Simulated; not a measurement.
# O2Cl2Ti2, a composed functional +U: a self-consistent calculation at fixed positions

Program: an electronic-structure code (development build), plane waves with its own PAW datasets. The cell matches entry 1534961 of the Crystallography Open Database, at 0.978 times its volume per atom.

## Input

Lengths are in Å, energies in eV and positions fractional. Keys for the starting density, mixing and convergence are left out.

```yaml
crystal:
  lattice:
    - [3.75740992, 0.0, 0.0]
    - [0.0, 3.33561932, 0.0]
    - [0.0, 0.0, 7.98424797]
  atoms:
    - { symbol: O, position: [0.75, 0.75, 0.9446] }
    - { symbol: O, position: [0.25, 0.25, 0.0554] }
    - { symbol: Cl, position: [0.25, 0.25, 0.66804] }
    - { symbol: Cl, position: [0.75, 0.75, 0.33196] }
    - { symbol: Ti, position: [0.25, 0.75, 0.88068], spin: 1.0 }
    - { symbol: Ti, position: [0.75, 0.25, 0.11932], spin: 1.0 }
kpoints:
  mp_grid: { grid: [5, 5, 3], shift: [0.0, 0.5, 0.5] }
magnetization:
  spin_polarized: true
scf:
  occupations: { method: fermi_dirac }
  lower_state_search: "off"
hamiltonian:
  pseudopotentials: { kind: paw }
  xc:
    exchange: { pbe: { weight: 1.0, kappa: 1.011, mu: 0.2794 } }
    correlation: { pbe: 1.0 }
  hubbard:
    projectors: all-electron-ortho-atomic
    sites: [{ species: Ti, l: d, u_eff: 4.59 }]
basis:
  ecutwfc: 420
```

## Result

- Free energy: -8375.5638 eV per cell, -1395.9273 eV per atom (its zero depends on the PAW datasets)
- Energy extrapolated to zero smearing: -8375.5638 eV per cell
- Valence electrons: 50
- k-points at the start of the run: 18
- Spin: collinear
- Total spin moment of the cell: about 2.0 μB

Electrons near each atom are the smooth valence density's integral over a sphere (radii in Å: O 0.95, Cl 1.28, Ti 1.40). The spheres may overlap, only waves up to 11 Å⁻¹ are summed, and the values aren't ionic charges. The spin moments are the program's own, from other spheres that don't overlap.

| Atom | Electrons | Spin moment, μB |
|---|---|---|
| O 1 | 5.85 | -0.01 |
| O 2 | 5.85 | -0.01 |
| Cl 3 | 6.34 | 0.00 |
| Cl 4 | 6.34 | 0.00 |
| Ti 5 | 11.33 | 0.69 |
| Ti 6 | 11.33 | 0.69 |

Long-wave Fourier components of the smooth valence density, as its integral over the cell times exp(-iG·r), in electrons:

| h k l | d, Å | Re | Im |
|---|---|---|---|
| 0 0 1 | 7.984 | 20.5 | 0.00 |
| 0 0 2 | 3.992 | 4.23 | 0.00 |
| 1 0 1 | 3.400 | 14.6 | 0.00 |
| 1 0 -1 | 3.400 | -14.6 | 0.00 |
| 0 1 1 | 3.078 | -6.63 | 0.00 |
| 0 1 -1 | 3.078 | 6.63 | 0.00 |
| 1 0 2 | 2.736 | 2.77 | 0.00 |
| 1 0 -2 | 2.736 | -2.77 | 0.00 |
| 0 0 3 | 2.661 | 1.94 | 0.00 |
| 0 1 2 | 2.560 | -22.3 | 0.00 |
| 0 1 -2 | 2.560 | 22.3 | 0.00 |
| 1 1 0 | 2.494 | -0.69 | 0.00 |
| 1 -1 0 | 2.494 | 0.69 | 0.00 |
| 1 1 1 | 2.381 | 3.75 | 0.00 |

This state isn't known to be the ground state.
